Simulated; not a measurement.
# Sr3As3Na3, a composed functional: a self-consistent calculation at fixed positions

Program: an electronic-structure code (development build), plane waves with its own PAW datasets. The cell is disordered. It was generated, and needn't be a real material.

## Input

Lengths are in Å, energies in eV and positions fractional. Keys for the starting density, mixing and convergence are left out.

```yaml
crystal:
  lattice:
    - [6.705833, -0.360861, -0.303618]
    - [-1.253284, 6.107303, 0.010178]
    - [0.176256, -0.75297, 6.14861]
  atoms:
    - { symbol: Sr, position: [0.80455, 0.184336, 0.943884] }
    - { symbol: Sr, position: [0.361164, 0.776492, 0.796223] }
    - { symbol: Sr, position: [0.128798, 0.773279, 0.296618] }
    - { symbol: As, position: [0.972579, 0.358984, 0.537608] }
    - { symbol: As, position: [0.17693, 0.247221, 0.229134] }
    - { symbol: As, position: [0.521366, 0.404063, 0.585373] }
    - { symbol: Na, position: [0.620467, 0.015956, 0.398168] }
    - { symbol: Na, position: [0.866069, 0.687479, 0.824573] }
    - { symbol: Na, position: [0.55287, 0.536653, 0.166977] }
kpoints:
  mp_grid: { grid: [3, 3, 3], shift: [0.0, 0.0, 0.5] }
magnetization:
  spin_polarized: false
scf:
  occupations: { method: fermi_dirac }
  lower_state_search: "off"
hamiltonian:
  pseudopotentials: { kind: paw }
  xc: { exchange: rpbe, correlation: lda }
basis:
  ecutwfc: 420
```

## Result

- Free energy: -29980.3547 eV per cell, -3331.1505 eV per atom (its zero depends on the PAW datasets)
- Energy extrapolated to zero smearing: -29980.2719 eV per cell
- Valence electrons: 102
- k-points at the start of the run: 14
- Spin: not polarised

Electrons near each atom are the smooth valence density's integral over a sphere (radii in Å: Sr 1.40, As 1.40, Na 1.40). The spheres may overlap, only waves up to 11 Å⁻¹ are summed, and the values aren't ionic charges.

| Atom | Electrons |
|---|---|
| Sr 1 | 8.13 |
| Sr 2 | 8.13 |
| Sr 3 | 8.13 |
| As 4 | 14.10 |
| As 5 | 14.09 |
| As 6 | 13.97 |
| Na 7 | 8.41 |
| Na 8 | 8.47 |
| Na 9 | 8.39 |

Long-wave Fourier components of the smooth valence density, as the integral over the cell of the density times exp(-iG·r), in electrons:

| h k l | d, Å | Re | Im |
|---|---|---|---|
| 1 0 0 | 6.497 | 0.76 | 1.91 |
| 0 0 1 | 6.144 | -14.4 | -5.28 |
| 0 1 0 | 5.980 | -16.9 | -14.8 |
| 1 -1 0 | 5.100 | 0.70 | 5.24 |
| 0 1 -1 | 4.594 | 17.6 | 20.0 |
| 1 0 -1 | 4.563 | 16.4 | 3.06 |
| 1 0 1 | 4.372 | -11.8 | -2.08 |
| 1 -1 1 | 4.082 | 14.0 | -11.9 |
| 0 1 1 | 4.032 | -1.64 | 5.60 |
| 1 1 0 | 3.927 | 3.49 | -7.08 |
| 1 -1 -1 | 3.783 | 1.57 | 10.1 |
| 1 1 -1 | 3.490 | 4.52 | -8.72 |
| 2 0 0 | 3.249 | 14.1 | -8.91 |
| 2 -1 0 | 3.222 | -11.1 | 0.13 |

This state isn't known to be the ground state.
